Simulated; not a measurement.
# AgPdSe2, PBE with spin-orbit coupling: a self-consistent calculation at fixed positions

Program: an electronic-structure code (development build), plane waves with its own PAW datasets. The cell is a known structure type with other elements put in, at an estimated volume. It was generated, and needn't be a real material.

## Input

Lengths are in Å, energies in eV and positions fractional. Keys for the starting density, mixing and convergence are left out.

```yaml
crystal:
  lattice:
    - [1.14931836, -3.70139356, 0.0]
    - [0.0, 2.02912682, -3.30210708]
    - [5.38556386, 3.70139356, 0.0]
  atoms:
    - { symbol: Ag, position: [0.0, 0.0, 0.0] }
    - { symbol: Pd, position: [0.5, 0.5, 0.5], spin: 1, spin_axis: [0.82413, 0.56641, 0.0] }
    - { symbol: Se, position: [0.26, 0.74, 0.78] }
    - { symbol: Se, position: [0.74, 0.26, 0.22] }
kpoints:
  mp_grid: { grid: [5, 5, 3], shift: [0.5, 0.5, 0.5] }
magnetization:
  noncollinear: true
  spin_orbit: true
scf:
  occupations: { method: gaussian, width: 0.02 }
hamiltonian:
  pseudopotentials: { kind: paw_fr }
  xc: pbe
basis:
  ecutwfc: 420
```

## Result

- Free energy: -25506.1174 eV per cell, -6376.5293 eV per atom (its zero depends on the PAW datasets)
- Energy extrapolated to zero smearing: -25506.1172 eV per cell
- Valence electrons: 69
- k-points at the start of the run: 24
- Spin: spinor wavefunctions, with every site's spin moment under 0.01 μB

Electrons near each atom are the smooth valence density's integral over a sphere (radii in Å: Ag 1.40, Pd 1.40, Se 1.40). The spheres may overlap, only waves up to 11 Å⁻¹ are summed, and the values aren't ionic charges.

| Atom | Electrons |
|---|---|
| Ag 1 | 18.23 |
| Pd 2 | 16.95 |
| Se 3 | 14.97 |
| Se 4 | 14.97 |

Long-wave Fourier components of the smooth valence density, as its integral over the cell times exp(-iG·r), in electrons:

| h k l | d, Å | Re | Im |
|---|---|---|---|
| 0 0 1 | 6.140 | 6.32 | 0.00 |
| 1 0 0 | 3.302 | -0.48 | 0.00 |
| 0 1 0 | 3.302 | -0.48 | 0.00 |
| 1 -1 -1 | 3.302 | -0.47 | 0.00 |
| 0 1 1 | 3.154 | 2.93 | 0.00 |
| 1 0 -1 | 3.154 | 2.93 | 0.00 |
| 1 -1 0 | 3.154 | 2.91 | 0.00 |
| 0 0 2 | 3.070 | 4.20 | 0.00 |
| 0 1 -1 | 2.712 | 41.9 | 0.00 |
| 1 0 1 | 2.712 | 41.9 | 0.00 |
| 1 -1 -2 | 2.712 | 41.8 | 0.00 |
| 1 0 -2 | 2.481 | -4.89 | 0.00 |
| 0 1 2 | 2.481 | -4.89 | 0.00 |
| 1 -1 1 | 2.481 | -4.90 | 0.00 |

This state isn't known to be the ground state.
